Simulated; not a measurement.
# RuHCl2, PBE: a self-consistent calculation at fixed positions

Program: an electronic-structure code (development build), plane waves with its own PAW datasets. The system is an isolated atom, molecule or cluster in a periodic box.

## Input

Lengths are in Å, energies in eV and positions fractional. Keys for the starting density, mixing and convergence are left out.

```yaml
crystal:
  lattice:
    - [15.368011, 0.0, 0.0]
    - [0.0, 15.368011, 0.0]
    - [0.0, 0.0, 15.368011]
  atoms:
    - { symbol: Ru, position: [0.5, 0.5, 0.5], spin: 2 }
    - { symbol: H, position: [0.605765938, 0.5, 0.5] }
    - { symbol: Cl, position: [0.418870703, 0.640520065, 0.5] }
    - { symbol: Cl, position: [0.418870703, 0.359479935, 0.5] }
kpoints:
  mp_grid: { grid: [1, 1, 1], shift: [0.0, 0.0, 0.0] }
magnetization:
  spin_polarized: true
scf:
  occupations: { method: methfessel_paxton, width: 0.1332 }
hamiltonian:
  pseudopotentials: { kind: paw }
  xc: pbe
total_charge: 1
basis:
  ecutwfc: 420
```

## Result

- Free energy: -8043.0100 eV per cell, -2010.7525 eV per atom (its zero depends on the PAW datasets)
- Energy extrapolated to zero smearing: -8043.0123 eV per cell
- Valence electrons: 30
- k-points at the start of the run: 1
- Spin: collinear
- Total spin moment of the cell: about 4.0 μB

Electrons near each atom are the smooth valence density's integral over a sphere (radii in Å: Ru 1.40, H 0.66, Cl 1.28). The spheres may overlap, only waves up to 11 Å⁻¹ are summed, and the values aren't ionic charges. The spin moments are the program's own, from other spheres that don't overlap.

| Atom | Electrons | Spin moment, μB |
|---|---|---|
| Ru 1 | 14.43 | 1.45 |
| H 2 | 0.63 | -0.04 |
| Cl 3 | 5.94 | 0.38 |
| Cl 4 | 5.94 | 0.38 |

Long-wave Fourier components of the smooth valence density, as its integral over the cell times exp(-iG·r), in electrons:

| h k l | d, Å | Re | Im |
|---|---|---|---|
| 0 0 1 | 15.368 | -29.3 | 0.00 |
| 0 1 0 | 15.368 | -24.4 | 0.00 |
| 1 0 0 | 15.368 | -27.4 | -5.98 |
| 0 1 1 | 10.867 | 23.9 | 0.00 |
| 0 1 -1 | 10.867 | 23.9 | 0.00 |
| 1 0 1 | 10.867 | 26.8 | 5.81 |
| 1 0 -1 | 10.867 | 26.8 | 5.81 |
| 1 1 0 | 10.867 | 22.7 | 3.55 |
| 1 -1 0 | 10.867 | 22.7 | 3.55 |
| 1 1 1 | 8.873 | -22.2 | -3.44 |
| 1 1 -1 | 8.873 | -22.2 | -3.44 |
| 1 -1 1 | 8.873 | -22.2 | -3.44 |
| 1 -1 -1 | 8.873 | -22.2 | -3.44 |
| 0 0 2 | 7.684 | 27.4 | 0.00 |

This state isn't known to be the ground state.
